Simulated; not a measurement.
# InNBi3, r2SCAN: a self-consistent calculation at fixed positions

Program: an electronic-structure code (development build), plane waves with its own PAW datasets. The cell is a known structure type with other elements put in, then strained and with its atoms displaced. It was generated, and needn't be a real material.

## Input

Lengths are in Å, energies in eV and positions fractional. Keys for the starting density, mixing and convergence are left out.

```yaml
crystal:
  lattice:
    - [4.990375, 0.051586, 0.019617]
    - [0.051586, 5.02878, -0.033394]
    - [0.019617, -0.033394, 5.045946]
  atoms:
    - { symbol: In, position: [0.007805, 0.997769, 0.99584] }
    - { symbol: "N", position: [0.507857, 0.492037, 0.486434] }
    - { symbol: Bi, position: [0.492285, 0.51454, 0.023896] }
    - { symbol: Bi, position: [0.001124, 0.510538, 0.493376] }
    - { symbol: Bi, position: [0.506185, 0.003526, 0.526848] }
kpoints:
  mp_grid: { grid: [4, 4, 4], shift: [0.5, 0.5, 0.5] }
magnetization:
  spin_polarized: false
scf:
  occupations: { method: fermi_dirac }
  lower_state_search: "off"
hamiltonian:
  pseudopotentials: { kind: paw }
  xc: r2scan
basis:
  ecutwfc: 500
```

## Result

- Free energy: -43226.9481 eV per cell, -8645.3896 eV per atom (its zero depends on the PAW datasets)
- Energy extrapolated to zero smearing: -43226.8772 eV per cell
- Valence electrons: 63
- k-points at the start of the run: 32
- Spin: not polarised

Electrons near each atom are the smooth valence density's integral over a sphere (radii in Å: In 1.40, N 1.02, Bi 1.40). The spheres may overlap, only waves up to 11 Å⁻¹ are summed, and the values aren't ionic charges.

| Atom | Electrons |
|---|---|
| In 1 | 11.34 |
| N 2 | 4.70 |
| Bi 3 | 12.74 |
| Bi 4 | 12.72 |
| Bi 5 | 12.71 |

Long-wave Fourier components of the smooth valence density, as its integral over the cell times exp(-iG·r), in electrons:

| h k l | d, Å | Re | Im |
|---|---|---|---|
| 0 0 1 | 5.045 | -5.46 | -0.36 |
| 0 1 0 | 5.028 | -5.43 | 1.49 |
| 1 0 0 | 4.989 | -5.48 | -0.49 |
| 0 1 -1 | 3.585 | 3.26 | -3.15 |
| 1 1 0 | 3.579 | 3.23 | 0.55 |
| 1 0 1 | 3.562 | 3.05 | -1.38 |
| 0 1 1 | 3.538 | 3.60 | 4.58 |
| 1 0 -1 | 3.534 | 3.26 | -1.31 |
| 1 -1 0 | 3.506 | 3.10 | -0.01 |
| 1 1 -1 | 2.924 | 26.8 | 0.57 |
| 1 1 1 | 2.914 | 26.5 | -3.77 |
| 1 -1 1 | 2.899 | 26.5 | -0.90 |
| 1 -1 -1 | 2.859 | 25.8 | 3.33 |
| 0 0 2 | 2.523 | 27.7 | -2.63 |

This state isn't known to be the ground state.
